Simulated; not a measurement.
# RbNbF3, PBE with spin-orbit coupling: a self-consistent calculation at fixed positions

Program: an electronic-structure code (development build), plane waves with its own PAW datasets. The cell is a known structure type with other elements put in, at an estimated volume. It was generated, and needn't be a real material.

## Input

Lengths are in Å, energies in eV and positions fractional. Keys for the starting density, mixing and convergence are left out.

```yaml
crystal:
  lattice:
    - [-4.12291, 0.0, 0.0]
    - [0.0, -3.006977, 3.028482]
    - [0.0, 3.006977, 3.028482]
  atoms:
    - { symbol: Rb, position: [0.0, 0.0, 0.0] }
    - { symbol: Nb, position: [0.5, 0.5206, 0.5206], spin: 1, spin_axis: [-0.46276, -0.84425, 0.27036] }
    - { symbol: F, position: [0.0, 0.4644, 0.4644] }
    - { symbol: F, position: [0.5, 0.9632, 0.4906] }
    - { symbol: F, position: [0.5, 0.4906, 0.9632] }
kpoints:
  mp_grid: { grid: [5, 4, 4], shift: [0.5, 0.5, 0.5] }
magnetization:
  noncollinear: true
  spin_orbit: true
scf:
  occupations: { method: fermi_dirac }
hamiltonian:
  pseudopotentials: { kind: paw_fr }
  xc: pbe
basis:
  ecutwfc: 420
```

## Result

- Free energy: -10247.4041 eV per cell, -2049.4808 eV per atom (its zero depends on the PAW datasets)
- Energy extrapolated to zero smearing: -10247.3890 eV per cell
- Valence electrons: 43
- k-points at the start of the run: 80
- Spin: spinor wavefunctions
- Total spin moment of the cell: about (0.1, 0.1, 3.0) μB

Electrons near each atom are the smooth valence density's integral over a sphere (radii in Å: Rb 1.40, Nb 1.40, F 0.96). The spheres may overlap, only waves up to 11 Å⁻¹ are summed, and the values aren't ionic charges. The spin moments are the program's own, under a smooth weight round each atom that overlaps its neighbours', so an atom can show some of a neighbour's spin and they needn't add up to the total.

| Atom | Electrons | Spin moment (x, y, z), μB |
|---|---|---|
| Rb 1 | 7.50 | 0.00, 0.00, 0.03 |
| Nb 2 | 12.05 | 0.05, 0.05, 1.71 |
| F 3 | 6.77 | 0.01, 0.01, 0.32 |
| F 4 | 6.80 | 0.01, 0.01, 0.33 |
| F 5 | 6.80 | 0.01, 0.01, 0.33 |

Long-wave Fourier components of the smooth valence density, as its integral over the cell times exp(-iG·r), in electrons:

| h k l | d, Å | Re | Im |
|---|---|---|---|
| 0 0 1 | 4.268 | -9.49 | 0.85 |
| 0 1 0 | 4.268 | -9.49 | 0.85 |
| 1 0 0 | 4.123 | -9.44 | 0.00 |
| 0 1 1 | 3.029 | 5.34 | -2.57 |
| 0 1 -1 | 3.007 | 5.82 | 0.00 |
| 1 0 1 | 2.965 | 5.70 | -3.03 |
| 1 0 -1 | 2.965 | 5.70 | 3.03 |
| 1 1 0 | 2.965 | 5.70 | -3.03 |
| 1 -1 0 | 2.965 | 5.70 | 3.03 |
| 1 1 1 | 2.441 | 11.4 | 6.26 |
| 1 -1 -1 | 2.441 | 11.4 | -6.26 |
| 1 1 -1 | 2.429 | 11.8 | 0.00 |
| 1 -1 1 | 2.429 | 11.8 | 0.00 |
| 0 0 2 | 2.134 | 18.3 | 3.19 |

This state isn't known to be the ground state.
